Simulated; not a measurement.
# SeBr4, a composed functional: a self-consistent calculation at fixed positions

Program: an electronic-structure code (development build), plane waves with its own PAW datasets. The system is an isolated atom, molecule or cluster in a periodic box.

## Input

Lengths are in Å, energies in eV and positions fractional. Keys for the starting density, mixing and convergence are left out.

```yaml
crystal:
  lattice:
    - [13.99739, 0.0, 0.0]
    - [0.0, 14.263843, 0.0]
    - [0.0, 0.0, 14.328587]
  atoms:
    - { symbol: Se, position: [0.505570732, 0.493641776, 0.509292199] }
    - { symbol: Br, position: [0.418015564, 0.618583409, 0.593348232] }
    - { symbol: Br, position: [0.388677209, 0.381416591, 0.449824786] }
    - { symbol: Br, position: [0.611322791, 0.414024551, 0.620306838] }
    - { symbol: Br, position: [0.594400425, 0.564702518, 0.379693162] }
kpoints:
  mp_grid: { grid: [1, 1, 1], shift: [0.0, 0.0, 0.0] }
magnetization:
  spin_polarized: false
scf:
  occupations: { method: gaussian, width: 0.0201 }
  lower_state_search: "off"
hamiltonian:
  pseudopotentials: { kind: paw }
  xc: { exchange: rpw86, correlation: lda }
basis:
  ecutwfc: 420
```

## Result

- Free energy: -16971.8646 eV per cell, -3394.3729 eV per atom (its zero depends on the PAW datasets)
- Energy extrapolated to zero smearing: -16971.8646 eV per cell
- Valence electrons: 44
- k-points at the start of the run: 1
- Spin: not polarised

Electrons near each atom are the smooth valence density's integral over a sphere (radii in Å: Se 1.40, Br 1.40). The spheres may overlap, only waves up to 11 Å⁻¹ are summed, and the values aren't ionic charges.

| Atom | Electrons |
|---|---|
| Se 1 | 14.75 |
| Br 2 | 5.95 |
| Br 3 | 5.96 |
| Br 4 | 5.96 |
| Br 5 | 5.96 |

Long-wave Fourier components of the smooth valence density, as its integral over the cell times exp(-iG·r), in electrons:

| h k l | d, Å | Re | Im |
|---|---|---|---|
| 0 0 1 | 14.329 | -37.3 | 2.55 |
| 0 1 0 | 14.264 | -37.4 | -1.41 |
| 1 0 0 | 13.997 | -37.2 | 0.99 |
| 0 1 1 | 10.109 | 32.2 | -0.11 |
| 0 1 -1 | 10.109 | 31.7 | 3.44 |
| 1 0 1 | 10.013 | 32.0 | -1.77 |
| 1 0 -1 | 10.013 | 31.9 | 2.59 |
| 1 1 0 | 9.991 | 32.1 | -1.43 |
| 1 -1 0 | 9.991 | 32.0 | -2.57 |
| 1 1 1 | 8.195 | -27.7 | 5.59 |
| 1 1 -1 | 8.195 | -27.2 | -6.05 |
| 1 -1 1 | 8.195 | -28.1 | -1.20 |
| 1 -1 -1 | 8.195 | -28.0 | 4.31 |
| 0 0 2 | 7.164 | 22.3 | -3.68 |

This state isn't known to be the ground state.
